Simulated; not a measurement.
# Pb2Ag2Br2C2, PBE: a self-consistent calculation at fixed positions

Program: an electronic-structure code (development build), plane waves with its own PAW datasets. The cell is a known structure type with other elements put in, then strained and with its atoms displaced. It was generated, and needn't be a real material.

## Input

Lengths are in Å, energies in eV and positions fractional. Keys for the starting density, mixing and convergence are left out.

```yaml
crystal:
  lattice:
    - [3.901039, 0.073064, 0.07407]
    - [0.073064, 3.983709, 0.053852]
    - [0.205967, 0.149747, 11.34854]
  atoms:
    - { symbol: Pb, position: [0.273013, 0.239376, 0.864435] }
    - { symbol: Pb, position: [0.744779, 0.765961, 0.098621] }
    - { symbol: Ag, position: [0.234876, 0.252206, 0.367516] }
    - { symbol: Ag, position: [0.625009, 0.800641, 0.683244] }
    - { symbol: Br, position: [0.243124, 0.283996, 0.57601] }
    - { symbol: Br, position: [0.675303, 0.721332, 0.413648] }
    - { symbol: C, position: [0.79137, 0.254029, 0.988773] }
    - { symbol: C, position: [0.261767, 0.791181, 0.012951] }
kpoints:
  mp_grid: { grid: [5, 5, 2], shift: [0.0, 0.5, 0.0] }
magnetization:
  spin_polarized: false
scf:
  occupations: { method: fermi_dirac }
  lower_state_search: "off"
hamiltonian:
  pseudopotentials: { kind: paw }
  xc: pbe
basis:
  ecutwfc: 420
```

## Result

- Free energy: -45052.8933 eV per cell, -5631.6117 eV per atom (its zero depends on the PAW datasets)
- Energy extrapolated to zero smearing: -45052.8491 eV per cell
- Valence electrons: 88
- k-points at the start of the run: 26
- Spin: not polarised

Electrons near each atom are the smooth valence density's integral over a sphere (radii in Å: Pb 1.40, Ag 1.40, Br 1.40, C 1.06). The spheres may overlap, only waves up to 11 Å⁻¹ are summed, and the values aren't ionic charges.

| Atom | Electrons |
|---|---|
| Pb 1 | 12.05 |
| Pb 2 | 12.27 |
| Ag 3 | 18.05 |
| Ag 4 | 17.86 |
| Br 5 | 6.22 |
| Br 6 | 6.11 |
| C 7 | 3.46 |
| C 8 | 3.50 |

Long-wave Fourier components of the smooth valence density, as its integral over the cell times exp(-iG·r), in electrons:

| h k l | d, Å | Re | Im |
|---|---|---|---|
| 0 0 1 | 11.340 | -4.13 | 5.06 |
| 0 0 2 | 5.670 | 2.03 | 5.04 |
| 0 1 0 | 3.981 | 5.03 | -0.83 |
| 1 0 0 | 3.897 | -11.9 | -4.66 |
| 0 1 1 | 3.787 | -5.36 | 9.71 |
| 0 0 3 | 3.780 | 20.4 | -17.1 |
| 1 0 1 | 3.728 | -0.61 | -2.71 |
| 0 1 -1 | 3.726 | 8.19 | 1.39 |
| 1 0 -1 | 3.645 | 8.60 | 17.3 |
| 0 1 2 | 3.298 | 31.1 | -7.67 |
| 1 0 2 | 3.268 | 36.0 | 4.06 |
| 0 1 -2 | 3.219 | -36.0 | -0.45 |
| 1 0 -2 | 3.158 | -23.2 | -7.94 |
| 1 1 0 | 2.837 | -37.3 | -7.86 |

This state isn't known to be the ground state.
